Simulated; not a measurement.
# Zr2Si2O8, r2SCAN: a self-consistent calculation at fixed positions

Program: an electronic-structure code (development build), plane waves with its own PAW datasets. The cell is a known structure type with other elements put in, then strained and with its atoms displaced. It was generated, and needn't be a real material.

## Input

Lengths are in Å, energies in eV and positions fractional. Keys for the starting density, mixing and convergence are left out.

```yaml
crystal:
  lattice:
    - [-3.439797, 3.29566, 3.150667]
    - [3.36788, -3.26986, 3.042967]
    - [3.393468, 3.223532, -3.122232]
  atoms:
    - { symbol: Zr, position: [0.882983, 0.137393, 0.758297] }
    - { symbol: Zr, position: [0.110921, 0.884385, 0.259329] }
    - { symbol: Si, position: [0.397699, 0.645889, 0.769787] }
    - { symbol: Si, position: [0.600901, 0.352408, 0.220847] }
    - { symbol: O, position: [0.268753, 0.183664, 0.068757] }
    - { symbol: O, position: [0.174217, 0.608388, 0.915136] }
    - { symbol: O, position: [0.632698, 0.183306, 0.445052] }
    - { symbol: O, position: [0.195065, 0.262697, 0.544183] }
    - { symbol: O, position: [0.718299, 0.810829, 0.923723] }
    - { symbol: O, position: [0.800409, 0.754844, 0.447059] }
    - { symbol: O, position: [0.369214, 0.781886, 0.553162] }
    - { symbol: O, position: [0.792188, 0.35879, 0.047253] }
kpoints:
  mp_grid: { grid: [4, 4, 4], shift: [0.0, 0.5, 0.0] }
magnetization:
  spin_polarized: false
scf:
  occupations: { method: fermi_dirac, width: 0.0364 }
  lower_state_search: "off"
hamiltonian:
  pseudopotentials: { kind: paw }
  xc: r2scan
basis:
  ecutwfc: 500
```

## Result

- Free energy: -14234.1676 eV per cell, -1186.1806 eV per atom (its zero depends on the PAW datasets)
- Energy extrapolated to zero smearing: -14234.1676 eV per cell
- Valence electrons: 80
- k-points at the start of the run: 32
- Spin: not polarised

Electrons near each atom are the smooth valence density's integral over a sphere (radii in Å: Zr 1.40, Si 1.40, O 0.95). The spheres may overlap, only waves up to 11 Å⁻¹ are summed, and the values aren't ionic charges.

| Atom | Electrons |
|---|---|
| Zr 1 | 10.17 |
| Zr 2 | 9.94 |
| Si 3 | 7.55 |
| Si 4 | 6.38 |
| O 5 | 6.02 |
| O 6 | 5.83 |
| O 7 | 5.84 |
| O 8 | 5.84 |
| O 9 | 6.06 |
| O 10 | 5.77 |
| O 11 | 5.91 |
| O 12 | 5.85 |

Long-wave Fourier components of the smooth valence density, as the integral over the cell of the density times exp(-iG·r), in electrons:

| h k l | d, Å | Re | Im |
|---|---|---|---|
| 1 -1 0 | 4.725 | 0.63 | 2.21 |
| 0 0 1 | 4.660 | -0.56 | 1.14 |
| 1 0 -1 | 4.620 | 8.44 | 0.98 |
| 0 1 0 | 4.514 | 8.62 | -1.08 |
| 1 0 0 | 4.508 | 7.50 | 0.63 |
| 0 1 -1 | 4.471 | -7.34 | 0.38 |
| 1 -1 -1 | 3.380 | 20.2 | 1.08 |
| 1 -1 1 | 3.259 | -21.7 | -3.08 |
| 1 1 -1 | 3.096 | -1.06 | -0.86 |
| 2 -1 -1 | 2.739 | -4.64 | 1.66 |
| 1 0 -2 | 2.706 | 1.46 | -0.92 |
| 1 -2 0 | 2.687 | 7.02 | -2.42 |
| 2 -1 0 | 2.683 | 2.36 | -1.48 |
| 0 1 1 | 2.671 | -4.41 | -3.33 |

This state isn't known to be the ground state.
